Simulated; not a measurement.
# Mn2P2Rb2, a composed functional: a self-consistent calculation at fixed positions

Program: an electronic-structure code (development build), plane waves with its own PAW datasets. The cell is strained, with displaced atoms. It was generated, and needn't be a real material. It carries a charge of -2 e.

## Input

Lengths are in Å, energies in eV and positions fractional. Keys for the starting density, mixing and convergence are left out.

```yaml
crystal:
  lattice:
    - [4.356501, 0.004537, 0.05521]
    - [0.004537, 4.375257, 0.153679]
    - [0.102953, 0.286573, 8.023998]
  atoms:
    - { symbol: Mn, position: [0.020047, 0.966714, 0.003286] }
    - { symbol: Mn, position: [0.463044, 0.512012, 0.000886] }
    - { symbol: P, position: [0.028301, 0.528924, 0.191893] }
    - { symbol: P, position: [0.485773, 0.013085, 0.838526] }
    - { symbol: Rb, position: [0.96898, 0.487813, 0.624039] }
    - { symbol: Rb, position: [0.54008, 0.016621, 0.333436] }
kpoints:
  mp_grid: { grid: [4, 4, 3], shift: [0.5, 0.5, 0.0] }
magnetization:
  spin_polarized: false
scf:
  occupations: { method: fermi_dirac, width: 0.0121 }
  lower_state_search: "off"
hamiltonian:
  pseudopotentials: { kind: paw }
  xc: { exchange: { slater: 0.85, pbe: 0.15 }, correlation: vwn5 }
total_charge: -2
basis:
  ecutwfc: 420
```

## Result

- Free energy: -15540.9674 eV per cell, -2590.1612 eV per atom (its zero depends on the PAW datasets)
- Energy extrapolated to zero smearing: -15540.9632 eV per cell
- Valence electrons: 60
- k-points at the start of the run: 24
- Spin: not polarised

Electrons near each atom are the smooth valence density's integral over a sphere (radii in Å: Mn 1.40, P 1.39, Rb 1.40). The spheres may overlap, only waves up to 11 Å⁻¹ are summed, and the values aren't ionic charges.

| Atom | Electrons |
|---|---|
| Mn 1 | 14.50 |
| Mn 2 | 14.45 |
| P 3 | 4.60 |
| P 4 | 4.58 |
| Rb 5 | 7.57 |
| Rb 6 | 7.60 |

Long-wave Fourier components of the smooth valence density, as the integral over the cell of the density times exp(-iG·r), in electrons:

| h k l | d, Å | Re | Im |
|---|---|---|---|
| 0 0 1 | 8.007 | 22.9 | -2.04 |
| 0 1 0 | 4.367 | -0.21 | 2.79 |
| 1 0 0 | 4.355 | 0.27 | -2.71 |
| 0 0 2 | 4.003 | 17.7 | -0.69 |
| 0 1 1 | 3.953 | 1.96 | 0.42 |
| 1 0 1 | 3.868 | -1.25 | -2.88 |
| 1 0 -1 | 3.786 | -1.49 | -9.01 |
| 0 1 -1 | 3.725 | 0.82 | 7.59 |
| 1 1 0 | 3.085 | 9.12 | 3.59 |
| 1 -1 0 | 3.083 | 7.73 | -0.52 |
| 0 1 2 | 3.061 | -1.31 | 13.4 |
| 1 0 2 | 2.986 | 1.47 | -14.4 |
| 1 1 1 | 2.947 | 26.4 | 3.05 |
| 1 0 -2 | 2.911 | 1.89 | 6.11 |

This state isn't known to be the ground state. Spin polarisation was switched off, and a magnetic state may lie much lower.
